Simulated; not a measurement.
# Ag4La4, r2SCAN: a self-consistent calculation at fixed positions

Program: an electronic-structure code (development build), plane waves with its own PAW datasets. The cell is a known structure type with other elements put in, at an estimated volume. It was generated, and needn't be a real material.

## Input

Lengths are in Å, energies in eV and positions fractional. Keys for the starting density, mixing and convergence are left out.

```yaml
crystal:
  lattice:
    - [8.497601, 0.0, 0.0]
    - [0.0, 4.890268, 0.0]
    - [0.0, 0.0, 6.528537]
  atoms:
    - { symbol: Ag, position: [0.033, 0.25, 0.631] }
    - { symbol: Ag, position: [0.467, 0.75, 0.131] }
    - { symbol: Ag, position: [0.533, 0.25, 0.869] }
    - { symbol: Ag, position: [0.967, 0.75, 0.369] }
    - { symbol: La, position: [0.18, 0.25, 0.129] }
    - { symbol: La, position: [0.32, 0.75, 0.629] }
    - { symbol: La, position: [0.68, 0.25, 0.371] }
    - { symbol: La, position: [0.82, 0.75, 0.871] }
kpoints:
  mp_grid: { grid: [2, 4, 3], shift: [0.5, 0.5, 0.0] }
magnetization:
  spin_polarized: false
scf:
  occupations: { method: fermi_dirac }
  lower_state_search: "off"
hamiltonian:
  pseudopotentials: { kind: paw }
  xc: r2scan
basis:
  ecutwfc: 500
```

## Result

- Free energy: -55475.6736 eV per cell, -6934.4592 eV per atom (its zero depends on the PAW datasets)
- Energy extrapolated to zero smearing: -55475.4810 eV per cell
- Valence electrons: 120
- k-points at the start of the run: 4
- Spin: not polarised

Electrons near each atom are the smooth valence density's integral over a sphere (radii in Å: Ag 1.40, La 1.40). The spheres may overlap, only waves up to 11 Å⁻¹ are summed, and the values aren't ionic charges.

| Atom | Electrons |
|---|---|
| Ag 1 | 18.03 |
| Ag 2 | 18.03 |
| Ag 3 | 18.03 |
| Ag 4 | 18.03 |
| La 5 | 8.05 |
| La 6 | 8.05 |
| La 7 | 8.05 |
| La 8 | 8.05 |

Long-wave Fourier components of the smooth valence density, as the integral over the cell of the density times exp(-iG·r), in electrons:

| h k l | d, Å | Re | Im |
|---|---|---|---|
| 1 0 1 | 5.177 | -35.1 | 0.00 |
| 1 0 -1 | 5.177 | -35.1 | 0.00 |
| 2 0 0 | 4.249 | 40.5 | 0.00 |
| 0 1 1 | 3.914 | 27.2 | 0.00 |
| 0 1 -1 | 3.914 | -27.2 | 0.00 |
| 2 0 1 | 3.561 | 5.42 | 0.00 |
| 2 0 -1 | 3.561 | -5.42 | 0.00 |
| 1 1 1 | 3.555 | -4.61 | 0.00 |
| 1 1 -1 | 3.555 | -4.61 | 0.00 |
| 1 -1 1 | 3.555 | 4.61 | 0.00 |
| 1 -1 -1 | 3.555 | 4.61 | 0.00 |
| 0 0 2 | 3.264 | -5.12 | 0.00 |
| 2 1 0 | 3.207 | -34.7 | 0.00 |
| 2 -1 0 | 3.207 | 34.7 | 0.00 |

This state isn't known to be the ground state.
